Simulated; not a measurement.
# SbSm, r2SCAN: a self-consistent calculation at fixed positions

Program: an electronic-structure code (development build), plane waves with its own PAW datasets. The cell is a known structure type with other elements put in, at an estimated volume. It was generated, and needn't be a real material.

## Input

Lengths are in Å, energies in eV and positions fractional. Keys for the starting density, mixing and convergence are left out.

```yaml
crystal:
  lattice:
    - [0.0, 3.075118, 3.075118]
    - [3.075118, 0.0, 3.075118]
    - [3.075118, 3.075118, 0.0]
  atoms:
    - { symbol: Sb, position: [0.5, 0.5, 0.5] }
    - { symbol: Sm, position: [0.0, 0.0, 0.0] }
kpoints:
  mp_grid: { grid: [5, 5, 5], shift: [0.0, 0.0, 0.0] }
magnetization:
  spin_polarized: false
scf:
  occupations: { method: gaussian, width: 0.0154 }
  lower_state_search: standard
hamiltonian:
  pseudopotentials: { kind: paw }
  xc: r2scan
basis:
  ecutwfc: 500
```

## Result

- Free energy: -14754.6054 eV per cell, -7377.3027 eV per atom (its zero depends on the PAW datasets)
- Energy extrapolated to zero smearing: -14754.6051 eV per cell
- Valence electrons: 31
- k-points at the start of the run: 63 (the crystal's symmetry wasn't imposed)
- Spin: not polarised

Electrons near each atom are the smooth valence density's integral over a sphere (radii in Å: Sb 1.40, Sm 1.40). The spheres may overlap, only waves up to 11 Å⁻¹ are summed, and the values aren't ionic charges.

| Atom | Electrons |
|---|---|
| Sb 1 | 13.36 |
| Sm 2 | 13.70 |

Long-wave Fourier components of the smooth valence density, as its integral over the cell times exp(-iG·r), in electrons:

| h k l | d, Å | Re | Im |
|---|---|---|---|
| 1 1 1 | 3.551 | -0.19 | 0.00 |
| 0 0 1 | 3.551 | -0.19 | 0.00 |
| 0 1 0 | 3.551 | -0.16 | 0.00 |
| 1 0 0 | 3.551 | -0.19 | 0.00 |
| 0 1 1 | 3.075 | 17.9 | 0.00 |
| 1 0 1 | 3.075 | 17.9 | 0.00 |
| 1 1 0 | 3.075 | 17.9 | 0.00 |
| 1 2 1 | 2.174 | 12.3 | 0.00 |
| 2 1 1 | 2.174 | 12.3 | 0.00 |
| 0 1 -1 | 2.174 | 12.3 | 0.00 |
| 1 0 -1 | 2.174 | 12.3 | 0.00 |
| 1 1 2 | 2.174 | 12.3 | 0.00 |
| 1 -1 0 | 2.174 | 12.3 | 0.00 |
| 0 2 1 | 1.854 | -0.80 | 0.00 |

This state isn't known to be the ground state.
